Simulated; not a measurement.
# Cd6Sc2, HSE06: a self-consistent calculation at fixed positions

Program: an electronic-structure code (development build), plane waves with its own PAW datasets. The cell is a crystal's, with a point defect. It was generated, and needn't be a real material.

## Input

Lengths are in Å, energies in eV and positions fractional. Keys for the starting density, mixing and convergence are left out.

```yaml
crystal:
  lattice:
    - [3.213854, 5.579724, -0.000983]
    - [-3.229045, 5.588494, 0.015851]
    - [-0.012906, 0.006581, 4.922729]
  atoms:
    - { symbol: Cd, position: [0.289314, 0.340531, 0.231863] }
    - { symbol: Sc, position: [0.670971, 0.649111, 0.757204] }
    - { symbol: Cd, position: [0.852523, 0.842518, 0.262012] }
    - { symbol: Cd, position: [0.167077, 0.662195, 0.763263] }
    - { symbol: Cd, position: [0.340011, 0.815532, 0.234072] }
    - { symbol: Cd, position: [0.14785, 0.177519, 0.731782] }
    - { symbol: Cd, position: [0.821088, 0.359777, 0.248279] }
    - { symbol: Sc, position: [0.670813, 0.148225, 0.768208] }
kpoints:
  mp_grid: { grid: [2, 2, 2], shift: [0, 0, 0] }
magnetization:
  spin_polarized: false
scf:
  occupations: { method: cold, width: 0.0109 }
hamiltonian:
  pseudopotentials: { kind: paw }
  xc: hse06
basis:
  ecutwfc: 420
```

## Result

The hybrid ran on the mesh above. Its free energy and density were then corrected to a 3×3×4 mesh, by adding the change that a PBE run showed between the two meshes.

- Free energy: -53821.4309 eV per cell, -6727.6789 eV per atom (its zero depends on the PAW datasets)
- Valence electrons: 142
- k-points at the start of the run: 8
- Spin: not polarised

Electrons near each atom are the smooth valence density's integral over a sphere (radii in Å: Cd 1.40, Sc 1.40). The spheres may overlap, only waves up to 11 Å⁻¹ are summed, and the values aren't ionic charges.

| Atom | Electrons |
|---|---|
| Cd 1 | 18.73 |
| Sc 2 | 9.38 |
| Cd 3 | 18.81 |
| Cd 4 | 18.80 |
| Cd 5 | 18.73 |
| Cd 6 | 18.79 |
| Cd 7 | 18.85 |
| Sc 8 | 9.33 |

Long-wave Fourier components of the smooth valence density, as its integral over the cell times exp(-iG·r), in electrons:

| h k l | d, Å | Re | Im |
|---|---|---|---|
| 0 1 0 | 5.587 | -5.42 | 1.64 |
| 1 1 0 | 5.584 | -0.42 | -1.37 |
| 1 0 0 | 5.574 | 15.1 | -15.4 |
| 0 0 1 | 4.923 | 3.38 | -16.8 |
| 0 1 1 | 3.704 | 0.48 | 3.20 |
| 1 1 1 | 3.697 | 0.84 | 2.81 |
| 1 0 -1 | 3.696 | -13.8 | -8.25 |
| 1 1 -1 | 3.688 | 2.64 | 0.96 |
| 1 0 1 | 3.684 | 8.12 | 3.44 |
| 0 1 -1 | 3.683 | -4.86 | -1.03 |
| 1 2 0 | 3.227 | -15.2 | 14.2 |
| 1 -1 0 | 3.221 | -0.38 | 5.40 |
| 2 1 0 | 3.220 | -0.94 | 8.38 |
| 0 2 0 | 2.794 | -38.6 | 12.8 |

This state isn't known to be the ground state.
